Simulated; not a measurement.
# O8Be6Rh2, PBE: a self-consistent calculation at fixed positions

Program: an electronic-structure code (development build), plane waves with its own PAW datasets. The cell is a slab in vacuum. It was generated, and needn't be a real material.

## Input

Lengths are in Å, energies in eV and positions fractional. Keys for the starting density, mixing and convergence are left out.

```yaml
crystal:
  lattice:
    - [4.308941, 0.0, 0.0]
    - [-0.396349, -8.300995, 0.0]
    - [0.0, 0.0, 19.79041105]
  atoms:
    - { symbol: O, position: [0.571019, 0.24391, 0.42950093] }
    - { symbol: O, position: [0.0445, 0.720313, 0.50018199] }
    - { symbol: Be, position: [0.531992, 0.95973, 0.57049907] }
    - { symbol: Be, position: [0.56308, 0.446211, 0.55776733] }
    - { symbol: O, position: [0.19927, 0.95755, 0.55997789] }
    - { symbol: O, position: [0.211515, 0.505197, 0.43454047] }
    - { symbol: O, position: [0.686534, 0.972447, 0.49152075] }
    - { symbol: O, position: [0.189774, 0.466208, 0.55799039] }
    - { symbol: O, position: [0.275633, 0.98527, 0.44068729] }
    - { symbol: O, position: [0.731336, 0.499696, 0.50084849] }
    - { symbol: Rh, position: [0.013772, 0.237142, 0.50012322] }
    - { symbol: Rh, position: [0.597047, 0.740847, 0.43947048] }
    - { symbol: Be, position: [0.062016, 0.547158, 0.49886701] }
    - { symbol: Be, position: [0.050031, 0.908023, 0.494886] }
    - { symbol: Be, position: [0.552365, 0.04774, 0.43458521] }
    - { symbol: Be, position: [0.559679, 0.415706, 0.43153852] }
kpoints:
  mp_grid: { grid: [4, 2, 1], shift: [0.0, 0.0, 0.0] }
magnetization:
  spin_polarized: false
scf:
  occupations: { method: fermi_dirac }
  lower_state_search: "off"
hamiltonian:
  pseudopotentials: { kind: paw }
  xc: pbe
efield:
  axis: 3
  dipole_correction: true
  amplitude: -0.265
basis:
  ecutwfc: 420
```

## Result

- Free energy: -17896.1813 eV per cell, -1118.5113 eV per atom (its zero depends on the PAW datasets)
- Energy extrapolated to zero smearing: -17896.0030 eV per cell
- Valence electrons: 94
- k-points at the start of the run: 6
- Spin: not polarised

Electrons near each atom are the smooth valence density's integral over a sphere (radii in Å: O 0.95, Be 1.31, Rh 1.40). The spheres may overlap, only waves up to 11 Å⁻¹ are summed, and the values aren't ionic charges.

| Atom | Electrons |
|---|---|
| O 1 | 5.75 |
| O 2 | 5.75 |
| Be 3 | 3.25 |
| Be 4 | 3.84 |
| O 5 | 5.81 |
| O 6 | 5.68 |
| O 7 | 5.86 |
| O 8 | 5.75 |
| O 9 | 5.88 |
| O 10 | 5.96 |
| Rh 11 | 15.70 |
| Rh 12 | 15.79 |
| Be 13 | 7.57 |
| Be 14 | 5.61 |
| Be 15 | 6.41 |
| Be 16 | 4.15 |

Long-wave Fourier components of the smooth valence density, as its integral over the cell times exp(-iG·r), in electrons:

| h k l | d, Å | Re | Im |
|---|---|---|---|
| 0 0 1 | 19.790 | -88.8 | -9.44 |
| 0 0 2 | 9.895 | 74.4 | 16.8 |
| 0 1 0 | 8.301 | -0.72 | 1.83 |
| 0 1 1 | 7.655 | 3.66 | -1.13 |
| 0 1 -1 | 7.655 | -2.35 | -1.49 |
| 0 0 3 | 6.597 | -54.5 | -20.7 |
| 0 1 2 | 6.360 | -6.02 | -0.27 |
| 0 1 -2 | 6.360 | 5.06 | 0.03 |
| 0 1 3 | 5.165 | 7.51 | 1.99 |
| 0 1 -3 | 5.165 | -7.00 | 2.41 |
| 0 0 4 | 4.948 | 33.2 | 20.5 |
| 1 0 0 | 4.304 | 2.77 | -3.15 |
| 0 1 4 | 4.250 | -7.99 | -3.65 |
| 0 1 -4 | 4.250 | 7.93 | -5.39 |

This state isn't known to be the ground state.
